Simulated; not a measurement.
# Zn4Ce2, PBE: a self-consistent calculation at fixed positions

Program: an electronic-structure code (development build), plane waves with its own PAW datasets. The cell matches entry 1524249 of the Crystallography Open Database, at 0.999 times its volume per atom.

## Input

Lengths are in Å, energies in eV and positions fractional. Keys for the starting density, mixing and convergence are left out.

```yaml
crystal:
  lattice:
    - [-2.318705, 3.774706, 3.753713]
    - [4.63741, 0.0, 0.0]
    - [2.318705, 3.774706, -3.753713]
  atoms:
    - { symbol: Zn, position: [0.218, 0.16, 0.898] }
    - { symbol: Zn, position: [0.602, 0.16, 0.282] }
    - { symbol: Zn, position: [0.782, 0.84, 0.102] }
    - { symbol: Zn, position: [0.398, 0.84, 0.718] }
    - { symbol: Ce, position: [0.786, 0.536, 0.714] }
    - { symbol: Ce, position: [0.214, 0.464, 0.286] }
kpoints:
  mp_grid: { grid: [4, 5, 4], shift: [0.5, 0.5, 0.5] }
magnetization:
  spin_polarized: false
scf:
  occupations: { method: fermi_dirac }
  lower_state_search: "off"
hamiltonian:
  pseudopotentials: { kind: paw }
  xc: pbe
basis:
  ecutwfc: 420
```

## Result

- Free energy: -26429.1727 eV per cell, -4404.8621 eV per atom (its zero depends on the PAW datasets)
- Energy extrapolated to zero smearing: -26428.9285 eV per cell
- Valence electrons: 72
- k-points at the start of the run: 26
- Spin: not polarised

Electrons near each atom are the smooth valence density's integral over a sphere (radii in Å: Zn 1.40, Ce 1.40). The spheres may overlap, only waves up to 11 Å⁻¹ are summed, and the values aren't ionic charges.

| Atom | Electrons |
|---|---|
| Zn 1 | 11.29 |
| Zn 2 | 11.29 |
| Zn 3 | 11.29 |
| Zn 4 | 11.29 |
| Ce 5 | 9.29 |
| Ce 6 | 9.29 |

Long-wave Fourier components of the smooth valence density, as its integral over the cell times exp(-iG·r), in electrons:

| h k l | d, Å | Re | Im |
|---|---|---|---|
| 0 0 1 | 5.323 | 8.96 | 0.00 |
| 1 0 0 | 5.323 | -8.96 | 0.00 |
| 0 1 0 | 3.945 | 7.76 | 0.00 |
| 1 -1 -1 | 3.945 | 7.77 | 0.00 |
| 1 0 1 | 3.775 | 15.7 | 0.00 |
| 1 0 -1 | 3.754 | -4.72 | 0.00 |
| 0 1 2 | 2.728 | 20.1 | 0.00 |
| 1 1 1 | 2.728 | 20.1 | 0.00 |
| 1 -1 1 | 2.728 | 20.1 | 0.00 |
| 2 -1 0 | 2.728 | 20.1 | 0.00 |
| 0 1 -1 | 2.721 | 13.6 | 0.00 |
| 1 1 0 | 2.721 | -13.6 | 0.00 |
| 1 -1 -2 | 2.721 | 13.6 | 0.00 |
| 2 -1 -1 | 2.721 | -13.6 | 0.00 |

This state isn't known to be the ground state.
